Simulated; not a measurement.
# ThN, PBEsol: a self-consistent calculation at fixed positions

Program: an electronic-structure code (development build), plane waves with its own PAW datasets. The cell is a known structure type with other elements put in, then strained and with its atoms displaced. It was generated, and needn't be a real material.

## Input

Lengths are in Å, energies in eV and positions fractional. Keys for the starting density, mixing and convergence are left out.

```yaml
crystal:
  lattice:
    - [3.316237, -0.102772, -0.146418]
    - [-0.102772, 3.244421, -0.03555]
    - [-0.146418, -0.03555, 3.246305]
  atoms:
    - { symbol: Th, position: [0.032307, 0.997637, 0.980361] }
    - { symbol: "N", position: [0.520272, 0.529865, 0.514494] }
kpoints:
  mp_grid: { grid: [5, 6, 6], shift: [0.0, 0.0, 0.0] }
magnetization:
  spin_polarized: false
scf:
  occupations: { method: cold, width: 0.0101 }
  lower_state_search: "off"
hamiltonian:
  pseudopotentials: { kind: paw }
  xc: pbesol
basis:
  ecutwfc: 420
```

## Result

- Free energy: -13436.1020 eV per cell, -6718.0510 eV per atom (its zero depends on the PAW datasets)
- Energy extrapolated to zero smearing: -13436.1020 eV per cell
- Valence electrons: 17
- k-points at the start of the run: 92
- Spin: not polarised

Electrons near each atom are the smooth valence density's integral over a sphere (radii in Å: Th 1.40, N 1.02). The spheres may overlap, only waves up to 11 Å⁻¹ are summed, and the values aren't ionic charges.

| Atom | Electrons |
|---|---|
| Th 1 | 8.68 |
| N 2 | 4.64 |

Long-wave Fourier components of the smooth valence density, as its integral over the cell times exp(-iG·r), in electrons:

| h k l | d, Å | Re | Im |
|---|---|---|---|
| 1 0 0 | 3.301 | 0.84 | -0.47 |
| 0 1 0 | 3.239 | 0.86 | 0.76 |
| 0 0 1 | 3.236 | 0.76 | 0.89 |
| 1 0 -1 | 2.423 | 4.86 | -0.81 |
| 1 -1 0 | 2.390 | 4.77 | -0.29 |
| 0 1 -1 | 2.320 | 4.43 | -0.45 |
| 0 1 1 | 2.260 | 4.03 | -0.45 |
| 1 1 0 | 2.241 | 3.93 | -1.07 |
| 1 0 1 | 2.213 | 3.88 | -0.65 |
| 1 -1 -1 | 1.966 | -1.04 | -0.56 |
| 1 1 -1 | 1.915 | -1.03 | 0.18 |
| 1 -1 1 | 1.881 | -1.06 | 0.00 |
| 1 1 1 | 1.778 | -0.93 | 0.56 |
| 2 0 0 | 1.651 | 1.39 | -0.40 |

This state isn't known to be the ground state.
